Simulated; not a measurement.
# ScS, a composed functional: a self-consistent calculation at fixed positions

Program: an electronic-structure code (development build), plane waves with its own PAW datasets. The cell is a known structure type with other elements put in, at an estimated volume. It was generated, and needn't be a real material.

## Input

Lengths are in Å, energies in eV and positions fractional. Keys for the starting density, mixing and convergence are left out.

```yaml
crystal:
  lattice:
    - [0.0, 2.615121, 2.615121]
    - [2.615121, 0.0, 2.615121]
    - [2.615121, 2.615121, 0.0]
  atoms:
    - { symbol: Sc, position: [0.5, 0.5, 0.5] }
    - { symbol: S, position: [0.0, 0.0, 0.0] }
kpoints:
  mp_grid: { grid: [4, 4, 4], shift: [0, 0, 0] }
magnetization:
  spin_polarized: false
scf:
  occupations: { method: fermi_dirac }
hamiltonian:
  pseudopotentials: { kind: paw }
  xc:
    exchange: pbe
    correlation: pbe
    exx: { coeff: 0.295, omega: 0.3 }
basis:
  ecutwfc: 420
```

## Result

The hybrid ran on the mesh above. Its free energy and density were then corrected to a 6×6×6 mesh, by adding the change that a PBE run showed between the two meshes.

- Free energy: -3042.6662 eV per cell, -1521.3331 eV per atom (its zero depends on the PAW datasets)
- Valence electrons: 17
- k-points at the start of the run: 8
- Spin: not polarised

Electrons near each atom are the smooth valence density's integral over a sphere (radii in Å: Sc 1.40, S 1.32). The spheres may overlap, only waves up to 11 Å⁻¹ are summed, and the values aren't ionic charges.

| Atom | Electrons |
|---|---|
| Sc 1 | 9.57 |
| S 2 | 5.57 |

Long-wave Fourier components of the smooth valence density, as its integral over the cell times exp(-iG·r), in electrons:

| h k l | d, Å | Re | Im |
|---|---|---|---|
| 0 0 1 | 3.020 | -3.62 | 0.00 |
| 0 1 0 | 3.020 | -3.62 | 0.00 |
| 1 0 0 | 3.020 | -3.62 | 0.00 |
| 1 1 1 | 3.020 | -3.62 | 0.00 |
| 0 1 1 | 2.615 | 7.52 | 0.00 |
| 1 0 1 | 2.615 | 7.52 | 0.00 |
| 1 1 0 | 2.615 | 7.52 | 0.00 |
| 0 1 -1 | 1.849 | 4.12 | 0.00 |
| 1 0 -1 | 1.849 | 4.12 | 0.00 |
| 1 1 2 | 1.849 | 4.12 | 0.00 |
| 1 2 1 | 1.849 | 4.12 | 0.00 |
| 1 -1 0 | 1.849 | 4.12 | 0.00 |
| 2 1 1 | 1.849 | 4.12 | 0.00 |
| 0 1 2 | 1.577 | -2.67 | 0.00 |

This state isn't known to be the ground state.
